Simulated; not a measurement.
# Zn2V4O8, PBEsol: a self-consistent calculation at fixed positions

Program: an electronic-structure code (development build), plane waves with its own PAW datasets. The cell is a slab in vacuum. It was generated, and needn't be a real material.

## Input

Lengths are in Å, energies in eV and positions fractional. Keys for the starting density, mixing and convergence are left out.

```yaml
crystal:
  lattice:
    - [5.762874, 0.0, 0.0]
    - [0.015308, 8.130054, 0.0]
    - [0.0, 0.0, 18.70250357]
  atoms:
    - { symbol: Zn, position: [0.386593, 0.393218, 0.54256682] }
    - { symbol: Zn, position: [0.89045, 0.652469, 0.53924038] }
    - { symbol: V, position: [0.640332, 0.022242, 0.54551539] }
    - { symbol: V, position: [0.383625, 0.765529, 0.46181215] }
    - { symbol: V, position: [0.900359, 0.271725, 0.46467369] }
    - { symbol: V, position: [0.123653, 0.017671, 0.54108436] }
    - { symbol: O, position: [0.1627, 0.78574, 0.53946725] }
    - { symbol: O, position: [0.876462, 0.02266, 0.46765796] }
    - { symbol: O, position: [0.386044, 0.008459, 0.47136674] }
    - { symbol: O, position: [0.672333, 0.259431, 0.54268361] }
    - { symbol: O, position: [0.891204, 0.496439, 0.45501273] }
    - { symbol: O, position: [0.097505, 0.245861, 0.54362828] }
    - { symbol: O, position: [0.594433, 0.779184, 0.54321322] }
    - { symbol: O, position: [0.392991, 0.534157, 0.45448461] }
kpoints:
  mp_grid: { grid: [3, 3, 1], shift: [0.0, 0.0, 0.0] }
magnetization:
  spin_polarized: false
scf:
  occupations: { method: fermi_dirac }
  lower_state_search: "off"
hamiltonian:
  pseudopotentials: { kind: paw }
  xc: pbesol
efield:
  axis: 3
  dipole_correction: true
basis:
  ecutwfc: 420
```

## Result

- Free energy: -22585.5323 eV per cell, -1613.2523 eV per atom (its zero depends on the PAW datasets)
- Energy extrapolated to zero smearing: -22585.2247 eV per cell
- Valence electrons: 124
- k-points at the start of the run: 5
- Spin: not polarised

Electrons near each atom are the smooth valence density's integral over a sphere (radii in Å: Zn 1.40, V 1.40, O 0.95). The spheres may overlap, only waves up to 11 Å⁻¹ are summed, and the values aren't ionic charges.

| Atom | Electrons |
|---|---|
| Zn 1 | 11.33 |
| Zn 2 | 11.47 |
| V 3 | 12.58 |
| V 4 | 12.68 |
| V 5 | 12.84 |
| V 6 | 12.93 |
| O 7 | 5.69 |
| O 8 | 5.62 |
| O 9 | 5.63 |
| O 10 | 5.64 |
| O 11 | 5.55 |
| O 12 | 5.69 |
| O 13 | 5.62 |
| O 14 | 5.53 |

Long-wave Fourier components of the smooth valence density, as the integral over the cell of the density times exp(-iG·r), in electrons:

| h k l | d, Å | Re | Im |
|---|---|---|---|
| 0 0 1 | 18.703 | -119 | 7.68 |
| 0 0 2 | 9.351 | 104 | -14.1 |
| 0 1 0 | 8.130 | 10.2 | -0.98 |
| 0 1 1 | 7.456 | -8.97 | 5.07 |
| 0 1 -1 | 7.456 | -10.7 | -3.24 |
| 0 0 3 | 6.234 | -81.5 | 18.6 |
| 0 1 2 | 6.136 | 7.40 | -8.27 |
| 0 1 -2 | 6.136 | 10.6 | 6.81 |
| 1 0 0 | 5.763 | 1.72 | 0.11 |
| 1 0 1 | 5.507 | -2.30 | -0.15 |
| 1 0 -1 | 5.507 | -1.23 | 0.03 |
| 0 1 3 | 4.947 | -5.78 | 10.1 |
| 0 1 -3 | 4.947 | -9.68 | -9.16 |
| 1 0 2 | 4.906 | 2.85 | 0.07 |

This state isn't known to be the ground state.
